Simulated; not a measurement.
# Gd5Br8, PBEsol: a self-consistent calculation at fixed positions

Program: an electronic-structure code (development build), plane waves with its own PAW datasets. The cell matches entry 1535082 of the Crystallography Open Database, at 0.974 times its volume per atom.

## Input

Lengths are in Å, energies in eV and positions fractional. Keys for the starting density, mixing and convergence are left out.

```yaml
crystal:
  lattice:
    - [10.40567222, 1.92482883, 0.0]
    - [10.40567222, -1.92482883, 0.0]
    - [9.1956368, 0.0, -9.79235356]
  atoms:
    - { symbol: Gd, position: [0.5148, 0.5148, 0.3611] }
    - { symbol: Gd, position: [0.4852, 0.4852, 0.6389] }
    - { symbol: Br, position: [0.9605, 0.9605, 0.835] }
    - { symbol: Br, position: [0.0395, 0.0395, 0.165] }
    - { symbol: Br, position: [0.6371, 0.6371, 0.8242] }
    - { symbol: Br, position: [0.3629, 0.3629, 0.1758] }
    - { symbol: Gd, position: [0.0, 0.0, 0.0] }
    - { symbol: Br, position: [0.3324, 0.3324, 0.4964] }
    - { symbol: Br, position: [0.6676, 0.6676, 0.5036] }
    - { symbol: Br, position: [0.294, 0.294, 0.8398] }
    - { symbol: Br, position: [0.706, 0.706, 0.1602] }
    - { symbol: Gd, position: [0.84, 0.84, 0.6454] }
    - { symbol: Gd, position: [0.16, 0.16, 0.3546] }
kpoints:
  mp_grid: { grid: [5, 5, 2], shift: [0.0, 0.0, 0.0] }
magnetization:
  spin_polarized: false
scf:
  occupations: { method: fermi_dirac }
  lower_state_search: "off"
hamiltonian:
  pseudopotentials: { kind: paw }
  xc: pbesol
basis:
  ecutwfc: 420
```

## Result

- Free energy: -68018.0032 eV per cell, -5232.1541 eV per atom (its zero depends on the PAW datasets)
- Energy extrapolated to zero smearing: -68015.8454 eV per cell
- Valence electrons: 146
- k-points at the start of the run: 18
- Spin: not polarised

Electrons near each atom are the smooth valence density's integral over a sphere (radii in Å: Gd 1.40, Br 1.40). The spheres may overlap, only waves up to 11 Å⁻¹ are summed, and the values aren't ionic charges.

| Atom | Electrons |
|---|---|
| Gd 1 | 15.89 |
| Gd 2 | 15.89 |
| Br 3 | 6.12 |
| Br 4 | 6.12 |
| Br 5 | 6.13 |
| Br 6 | 6.13 |
| Gd 7 | 15.88 |
| Br 8 | 6.13 |
| Br 9 | 6.13 |
| Br 10 | 6.14 |
| Br 11 | 6.14 |
| Gd 12 | 15.92 |
| Gd 13 | 15.92 |

Long-wave Fourier components of the smooth valence density, as its integral over the cell times exp(-iG·r), in electrons:

| h k l | d, Å | Re | Im |
|---|---|---|---|
| 1 1 1 | 10.327 | -18.5 | 0.00 |
| 0 0 1 | 9.792 | -19.1 | 0.00 |
| 1 1 0 | 7.585 | 26.5 | 0.00 |
| 1 1 2 | 6.707 | 39.8 | 0.00 |
| 2 2 2 | 5.164 | -1.72 | 0.00 |
| 0 0 2 | 4.896 | -2.83 | 0.00 |
| 2 2 1 | 4.818 | 20.5 | 0.00 |
| 1 1 -1 | 4.650 | 30.8 | 0.00 |
| 2 2 3 | 4.353 | 26.7 | 0.00 |
| 1 1 3 | 4.228 | 17.1 | 0.00 |
| 2 2 0 | 3.793 | 16.0 | 0.00 |
| 0 1 0 | 3.731 | -2.55 | 0.00 |
| 1 0 0 | 3.731 | -2.55 | 0.00 |
| 0 1 1 | 3.700 | 8.88 | 0.00 |

This state isn't known to be the ground state.
